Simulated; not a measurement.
# SrCd2Sb2, LDA: a self-consistent calculation at fixed positions

Program: an electronic-structure code (development build), plane waves with its own PAW datasets. The cell is strained, with displaced atoms. It was generated, and needn't be a real material.

## Input

Lengths are in Å, energies in eV and positions fractional. Keys for the starting density, mixing and convergence are left out.

```yaml
crystal:
  lattice:
    - [2.367403, 3.980845, 0.041217]
    - [-2.374969, 3.985213, 0.051933]
    - [-0.0178, 0.089334, 7.836952]
  atoms:
    - { symbol: Sr, position: [0.998856, 0.019999, 0.990013] }
    - { symbol: Cd, position: [0.334288, 0.320035, 0.629679] }
    - { symbol: Cd, position: [0.674244, 0.65622, 0.379813] }
    - { symbol: Sb, position: [0.33077, 0.345466, 0.249677] }
    - { symbol: Sb, position: [0.676555, 0.672594, 0.763629] }
kpoints:
  mp_grid: { grid: [5, 5, 3], shift: [0.5, 0.5, 0.0] }
magnetization:
  spin_polarized: false
scf:
  occupations: { method: methfessel_paxton, width: 0.0335 }
  lower_state_search: "off"
hamiltonian:
  pseudopotentials: { kind: paw }
  xc: lda
basis:
  ecutwfc: 420
```

## Result

- Free energy: -32354.2126 eV per cell, -6470.8425 eV per atom (its zero depends on the PAW datasets)
- Energy extrapolated to zero smearing: -32354.2126 eV per cell
- Valence electrons: 80
- k-points at the start of the run: 38
- Spin: not polarised

Electrons near each atom are the smooth valence density's integral over a sphere (radii in Å: Sr 1.40, Cd 1.40, Sb 1.40). The spheres may overlap, only waves up to 11 Å⁻¹ are summed, and the values aren't ionic charges.

| Atom | Electrons |
|---|---|
| Sr 1 | 8.05 |
| Cd 2 | 18.73 |
| Cd 3 | 18.73 |
| Sb 4 | 13.22 |
| Sb 5 | 13.25 |

Long-wave Fourier components of the smooth valence density, as its integral over the cell times exp(-iG·r), in electrons:

| h k l | d, Å | Re | Im |
|---|---|---|---|
| 0 0 1 | 7.835 | -16.6 | 1.26 |
| 0 1 0 | 4.078 | -20.8 | -1.27 |
| 1 0 0 | 4.072 | -19.4 | 0.70 |
| 1 1 0 | 3.982 | -21.7 | -0.61 |
| 0 0 2 | 3.918 | -15.5 | 2.57 |
| 0 1 1 | 3.641 | 16.5 | 2.72 |
| 1 0 1 | 3.625 | 15.8 | -0.03 |
| 1 0 -1 | 3.601 | 14.8 | 0.01 |
| 0 1 -1 | 3.594 | 14.5 | -2.11 |
| 1 1 1 | 3.584 | 15.5 | -2.49 |
| 1 1 -1 | 3.517 | 16.4 | 1.91 |
| 0 1 2 | 2.848 | -10.8 | -1.39 |
| 1 0 2 | 2.834 | -11.8 | 1.83 |
| 1 1 2 | 2.826 | 36.1 | -1.83 |

This state isn't known to be the ground state.
